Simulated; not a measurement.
# Y4Cd2P3, RPBE: a self-consistent calculation at fixed positions

Program: an electronic-structure code (development build), plane waves with its own PAW datasets. The cell is a crystal's, with a point defect. It was generated, and needn't be a real material.

## Input

Lengths are in Å, energies in eV and positions fractional. Keys for the starting density, mixing and convergence are left out.

```yaml
crystal:
  lattice:
    - [4.398027, 0.060927, -0.072481]
    - [2.082275, -8.134397, -0.177191]
    - [0.121714, -0.12353, -7.068093]
  atoms:
    - { symbol: "Y", position: [0.281341, 0.416157, 0.445242] }
    - { symbol: "Y", position: [0.706397, 0.606979, 0.875622] }
    - { symbol: "Y", position: [0.460163, 0.061064, 0.753959] }
    - { symbol: "Y", position: [0.559129, 0.933898, 0.257235] }
    - { symbol: Cd, position: [0.083975, 0.806273, 0.655725] }
    - { symbol: Cd, position: [0.90598, 0.162885, 0.140577] }
    - { symbol: P, position: [0.951403, 0.154739, 0.501445] }
    - { symbol: P, position: [0.220231, 0.356773, 0.004919] }
    - { symbol: P, position: [0.704441, 0.661905, 0.460272] }
kpoints:
  mp_grid: { grid: [4, 3, 3], shift: [0.0, 0.5, 0.5] }
magnetization:
  spin_polarized: false
scf:
  occupations: { method: cold, width: 0.0169 }
  lower_state_search: "off"
hamiltonian:
  pseudopotentials: { kind: paw }
  xc: rpbe
total_charge: -1
basis:
  ecutwfc: 420
```

## Result

- Free energy: -34219.1723 eV per cell, -3802.1303 eV per atom (its zero depends on the PAW datasets)
- Energy extrapolated to zero smearing: -34219.1721 eV per cell
- Valence electrons: 100
- k-points at the start of the run: 19
- Spin: not polarised

Electrons near each atom are the smooth valence density's integral over a sphere (radii in Å: Y 1.40, Cd 1.40, P 1.39). The spheres may overlap, only waves up to 11 Å⁻¹ are summed, and the values aren't ionic charges.

| Atom | Electrons |
|---|---|
| Y 1 | 8.79 |
| Y 2 | 8.80 |
| Y 3 | 8.86 |
| Y 4 | 8.93 |
| Cd 5 | 18.86 |
| Cd 6 | 18.94 |
| P 7 | 4.50 |
| P 8 | 4.42 |
| P 9 | 4.54 |

Long-wave Fourier components of the smooth valence density, as its integral over the cell times exp(-iG·r), in electrons:

| h k l | d, Å | Re | Im |
|---|---|---|---|
| 0 1 0 | 8.159 | 15.7 | -0.24 |
| 0 0 1 | 7.062 | -4.93 | 3.38 |
| 0 1 1 | 5.436 | -21.0 | -17.5 |
| 0 1 -1 | 5.248 | 24.8 | -10.6 |
| 1 0 0 | 4.275 | 13.1 | 2.43 |
| 1 1 0 | 4.213 | 5.24 | 1.60 |
| 0 2 0 | 4.079 | -7.74 | -6.65 |
| 1 0 1 | 3.697 | 10.5 | 14.2 |
| 1 1 1 | 3.687 | -8.34 | -15.8 |
| 1 0 -1 | 3.618 | -11.3 | 13.5 |
| 0 2 1 | 3.588 | -2.22 | -20.1 |
| 1 1 -1 | 3.553 | 8.23 | -12.8 |
| 0 0 2 | 3.531 | -8.86 | -16.3 |
| 0 2 -1 | 3.479 | 5.34 | -12.5 |

This state isn't known to be the ground state.
